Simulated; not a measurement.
# In2Ge4Pr4, PBE: a self-consistent calculation at fixed positions

Program: an electronic-structure code (development build), plane waves with its own PAW datasets. The cell matches entry 1536960 of the Crystallography Open Database, at 0.983 times its volume per atom.

## Input

Lengths are in Å, energies in eV and positions fractional. Keys for the starting density, mixing and convergence are left out.

```yaml
crystal:
  lattice:
    - [7.488884, 0.0, 0.0]
    - [0.0, 7.488884, 0.0]
    - [0.0, 0.0, 4.322017]
  atoms:
    - { symbol: In, position: [0.0, 0.0, 0.0] }
    - { symbol: In, position: [0.5, 0.5, 0.0] }
    - { symbol: Ge, position: [0.38147, 0.88147, 0.0] }
    - { symbol: Ge, position: [0.11853, 0.38147, 0.0] }
    - { symbol: Ge, position: [0.61853, 0.11853, 0.0] }
    - { symbol: Ge, position: [0.88147, 0.61853, 0.0] }
    - { symbol: Pr, position: [0.17917, 0.67917, 0.5] }
    - { symbol: Pr, position: [0.32083, 0.17917, 0.5] }
    - { symbol: Pr, position: [0.82083, 0.32083, 0.5] }
    - { symbol: Pr, position: [0.67917, 0.82083, 0.5] }
kpoints:
  mp_grid: { grid: [3, 3, 4], shift: [0.0, 0.0, 0.5] }
magnetization:
  spin_polarized: false
scf:
  occupations: { method: fermi_dirac }
  lower_state_search: "off"
hamiltonian:
  pseudopotentials: { kind: paw }
  xc: pbe
basis:
  ecutwfc: 420
```

## Result

- Free energy: -56118.9058 eV per cell, -5611.8906 eV per atom (its zero depends on the PAW datasets)
- Energy extrapolated to zero smearing: -56118.0276 eV per cell
- Valence electrons: 134
- k-points at the start of the run: 6
- Spin: not polarised

Electrons near each atom are the smooth valence density's integral over a sphere (radii in Å: In 1.40, Ge 1.40, Pr 1.40). The spheres may overlap, only waves up to 11 Å⁻¹ are summed, and the values aren't ionic charges.

| Atom | Electrons |
|---|---|
| In 1 | 11.43 |
| In 2 | 11.43 |
| Ge 3 | 13.04 |
| Ge 4 | 13.04 |
| Ge 5 | 13.04 |
| Ge 6 | 13.04 |
| Pr 7 | 10.45 |
| Pr 8 | 10.45 |
| Pr 9 | 10.45 |
| Pr 10 | 10.45 |

Long-wave Fourier components of the smooth valence density, as its integral over the cell times exp(-iG·r), in electrons:

| h k l | d, Å | Re | Im |
|---|---|---|---|
| 1 1 0 | 5.295 | -12.3 | 0.00 |
| 1 -1 0 | 5.295 | -12.3 | 0.00 |
| 0 0 1 | 4.322 | 32.0 | 0.00 |
| 0 2 0 | 3.744 | 3.07 | 0.00 |
| 2 0 0 | 3.744 | 3.07 | 0.00 |
| 1 2 0 | 3.349 | 9.88 | 0.00 |
| 1 -2 0 | 3.349 | -9.88 | 0.00 |
| 2 1 0 | 3.349 | -9.88 | 0.00 |
| 2 -1 0 | 3.349 | 9.88 | 0.00 |
| 1 1 1 | 3.348 | -0.90 | 0.00 |
| 1 1 -1 | 3.348 | -0.90 | 0.00 |
| 1 -1 1 | 3.348 | -0.90 | 0.00 |
| 1 -1 -1 | 3.348 | -0.90 | 0.00 |
| 0 2 1 | 2.830 | 30.0 | 0.00 |

This state isn't known to be the ground state.
